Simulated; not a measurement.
# Al2Te2, HSE06 with spin-orbit coupling: a self-consistent calculation at fixed positions

Program: an electronic-structure code (development build), plane waves with its own PAW datasets. The cell is a known structure type with other elements put in, at an estimated volume. It was generated, and needn't be a real material.

## Input

Lengths are in Å, energies in eV and positions fractional. Keys for the starting density, mixing and convergence are left out.

```yaml
crystal:
  lattice:
    - [4.53818, 0.0, 0.0]
    - [-2.26909, 3.930184, 0.0]
    - [0.0, 0.0, 7.392035]
  atoms:
    - { symbol: Al, position: [0.3333, 0.6667, 0.0] }
    - { symbol: Al, position: [0.6666, 0.3333, 0.5] }
    - { symbol: Te, position: [0.3333, 0.6667, 0.37] }
    - { symbol: Te, position: [0.6666, 0.3333, 0.87] }
kpoints:
  mp_grid: { grid: [3, 3, 1], shift: [0, 0, 0] }
magnetization:
  noncollinear: true
  spin_orbit: true
scf:
  occupations: { method: cold, width: 0.1015 }
hamiltonian:
  pseudopotentials: { kind: paw_fr }
  xc: hse06
basis:
  ecutwfc: 420
```

## Result

The hybrid ran on the mesh above. Its free energy and density were then corrected to a 5×5×3 mesh, by adding the change that a PBE run showed between the two meshes.

- Free energy: -15040.0582 eV per cell, -3760.0146 eV per atom (its zero depends on the PAW datasets)
- Valence electrons: 38
- k-points at the start of the run: 4
- Spin: spinor wavefunctions, with every site's spin moment under 0.01 μB

Electrons near each atom are the smooth valence density's integral over a sphere (radii in Å: Al 1.40, Te 1.40). The spheres may overlap, only waves up to 11 Å⁻¹ are summed, and the values aren't ionic charges.

| Atom | Electrons |
|---|---|
| Al 1 | 1.87 |
| Al 2 | 1.87 |
| Te 3 | 14.14 |
| Te 4 | 14.14 |

Long-wave Fourier components of the smooth valence density, as its integral over the cell times exp(-iG·r), in electrons:

| h k l | d, Å | Re | Im |
|---|---|---|---|
| 0 1 0 | 3.930 | -12.4 | 0.00 |
| 1 0 0 | 3.930 | -12.5 | 0.00 |
| 1 -1 0 | 3.930 | -12.5 | 0.00 |
| 0 0 2 | 3.696 | 0.41 | 22.0 |
| 0 1 1 | 3.470 | 13.3 | -11.2 |
| 0 1 -1 | 3.470 | -13.3 | -11.2 |
| 1 0 1 | 3.470 | -13.3 | 11.2 |
| 1 0 -1 | 3.470 | 13.3 | 11.2 |
| 1 -1 1 | 3.470 | 13.3 | -11.2 |
| 1 -1 -1 | 3.470 | -13.3 | -11.2 |
| 0 1 2 | 2.692 | 0.26 | -8.44 |
| 0 1 -2 | 2.692 | 0.26 | 8.44 |
| 1 0 2 | 2.692 | 0.27 | -8.45 |
| 1 0 -2 | 2.692 | 0.26 | 8.45 |

This state isn't known to be the ground state.
